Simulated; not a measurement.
# Li2Br2AlC, B3LYP: a self-consistent calculation at fixed positions

Program: an electronic-structure code (development build), plane waves with its own PAW datasets. The cell is a known structure type with other elements put in, then strained and with its atoms displaced. It was generated, and needn't be a real material.

## Input

Lengths are in Å, energies in eV and positions fractional. Keys for the starting density, mixing and convergence are left out.

```yaml
crystal:
  lattice:
    - [-2.152176, 2.995851, 4.655945]
    - [4.272571, 0.036314, -0.039058]
    - [2.205258, 3.070652, -4.681837]
  atoms:
    - { symbol: Li, position: [0.195907, 0.697784, 0.818238] }
    - { symbol: Li, position: [0.805772, 0.301309, 0.172737] }
    - { symbol: Br, position: [0.294079, 0.98168, 0.300498] }
    - { symbol: Br, position: [0.686527, 0.951217, 0.699774] }
    - { symbol: Al, position: [0.481305, 0.486621, 0.486509] }
    - { symbol: C, position: [0.001768, 0.045138, 0.982754] }
kpoints:
  mp_grid: { grid: [2, 3, 2], shift: [0, 0, 0] }
magnetization:
  spin_polarized: false
scf:
  occupations: { method: fermi_dirac }
hamiltonian:
  pseudopotentials: { kind: paw }
  xc: b3lyp
basis:
  ecutwfc: 420
```

## Result

The hybrid ran on the mesh above. Its free energy and density were then corrected to a 4×5×4 mesh, by adding the change that a BLYP run showed between the two meshes.

- Free energy: -6783.0068 eV per cell, -1130.5011 eV per atom (its zero depends on the PAW datasets)
- Valence electrons: 27
- k-points at the start of the run: 8
- Spin: not polarised

Electrons near each atom are the smooth valence density's integral over a sphere (radii in Å: Li 1.40, Br 1.40, Al 1.40, C 1.06). The spheres may overlap, only waves up to 11 Å⁻¹ are summed, and the values aren't ionic charges.

| Atom | Electrons |
|---|---|
| Li 1 | 2.35 |
| Li 2 | 2.29 |
| Br 3 | 6.69 |
| Br 4 | 6.67 |
| Al 5 | 2.28 |
| C 6 | 3.88 |

Long-wave Fourier components of the smooth valence density, as its integral over the cell times exp(-iG·r), in electrons:

| h k l | d, Å | Re | Im |
|---|---|---|---|
| 0 0 1 | 5.099 | 0.64 | 0.34 |
| 1 0 0 | 5.061 | 0.01 | -0.50 |
| 1 0 -1 | 4.649 | 11.2 | 0.26 |
| 1 -1 -1 | 3.909 | 7.98 | -0.47 |
| 0 1 0 | 3.855 | 8.26 | 0.71 |
| 0 1 1 | 3.521 | -2.91 | -1.17 |
| 1 -1 0 | 3.465 | -1.94 | 1.20 |
| 1 0 1 | 3.033 | 2.47 | 0.21 |
| 1 -1 -2 | 2.834 | 2.56 | 0.25 |
| 2 -1 -1 | 2.792 | 3.37 | 0.37 |
| 1 1 0 | 2.780 | 2.96 | -1.25 |
| 1 0 -2 | 2.769 | -2.88 | -0.33 |
| 0 1 -1 | 2.765 | 3.52 | -1.19 |
| 2 0 -1 | 2.751 | -2.97 | -0.37 |

This state isn't known to be the ground state.
